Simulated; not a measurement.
# Mo4Li4S8, r2SCAN: a self-consistent calculation at fixed positions

Program: an electronic-structure code (development build), plane waves with its own PAW datasets. The cell matches entry 1531962 of the Crystallography Open Database, at 1.021 times its volume per atom.

## Input

Lengths are in Å, energies in eV and positions fractional. Keys for the starting density, mixing and convergence are left out.

```yaml
crystal:
  lattice:
    - [7.01108464, 0.0, 0.0]
    - [-3.22088, 5.56525862, 0.0]
    - [0.10214052, 0.23676381, 6.28787459]
  atoms:
    - { symbol: Mo, position: [0.506, 0.7342, 0.5138] }
    - { symbol: Mo, position: [0.494, 0.2658, 0.4862] }
    - { symbol: Li, position: [0.03, 0.7481, 0.013] }
    - { symbol: Li, position: [0.97, 0.2519, 0.987] }
    - { symbol: Mo, position: [0.9187, 0.7251, 0.4977] }
    - { symbol: Mo, position: [0.0813, 0.2749, 0.5023] }
    - { symbol: S, position: [0.1033, 0.5369, 0.7569] }
    - { symbol: S, position: [0.8967, 0.4631, 0.2431] }
    - { symbol: S, position: [0.6638, 0.5628, 0.7863] }
    - { symbol: S, position: [0.3362, 0.4372, 0.2137] }
    - { symbol: S, position: [0.1349, 0.0158, 0.771] }
    - { symbol: S, position: [0.8651, 0.9842, 0.229] }
    - { symbol: S, position: [0.6979, 0.0736, 0.7441] }
    - { symbol: S, position: [0.3021, 0.9264, 0.2559] }
    - { symbol: Li, position: [0.537, 0.7356, 0.009] }
    - { symbol: Li, position: [0.463, 0.2644, 0.991] }
kpoints:
  mp_grid: { grid: [3, 3, 3], shift: [0.5, 0.0, 0.0] }
magnetization:
  spin_polarized: false
scf:
  occupations: { method: gaussian, width: 0.0148 }
  lower_state_search: "off"
hamiltonian:
  pseudopotentials: { kind: paw }
  xc: r2scan
basis:
  ecutwfc: 500
```

## Result

- Free energy: -27949.0500 eV per cell, -1746.8156 eV per atom (its zero depends on the PAW datasets)
- Energy extrapolated to zero smearing: -27949.0500 eV per cell
- Valence electrons: 116
- k-points at the start of the run: 14
- Spin: not polarised

Electrons near each atom are the smooth valence density's integral over a sphere (radii in Å: Mo 1.40, Li 1.40, S 1.32). The spheres may overlap, only waves up to 11 Å⁻¹ are summed, and the values aren't ionic charges.

| Atom | Electrons |
|---|---|
| Mo 1 | 12.43 |
| Mo 2 | 12.43 |
| Li 3 | 3.70 |
| Li 4 | 3.70 |
| Mo 5 | 12.73 |
| Mo 6 | 12.73 |
| S 7 | 5.54 |
| S 8 | 5.54 |
| S 9 | 5.60 |
| S 10 | 5.60 |
| S 11 | 5.48 |
| S 12 | 5.48 |
| S 13 | 5.43 |
| S 14 | 5.43 |
| Li 15 | 3.28 |
| Li 16 | 3.28 |

Long-wave Fourier components of the smooth valence density, as the integral over the cell of the density times exp(-iG·r), in electrons:

| h k l | d, Å | Re | Im |
|---|---|---|---|
| 0 0 1 | 6.288 | -33.9 | 0.00 |
| 1 0 0 | 6.065 | 3.15 | 0.00 |
| 1 -1 0 | 5.795 | 11.1 | 0.00 |
| 0 1 0 | 5.561 | -6.45 | 0.00 |
| 1 0 1 | 4.439 | -0.71 | 0.00 |
| 1 0 -1 | 4.295 | 6.15 | 0.00 |
| 1 -1 -1 | 4.278 | -6.24 | 0.00 |
| 0 1 1 | 4.246 | 2.28 | 0.00 |
| 1 -1 1 | 4.245 | -8.36 | 0.00 |
| 0 1 -1 | 4.090 | 4.74 | 0.00 |
| 2 -1 0 | 3.501 | 0.97 | 0.00 |
| 1 1 0 | 3.347 | -7.89 | 0.00 |
| 1 -2 0 | 3.210 | -1.33 | 0.00 |
| 0 0 2 | 3.144 | 17.4 | 0.00 |

This state isn't known to be the ground state.
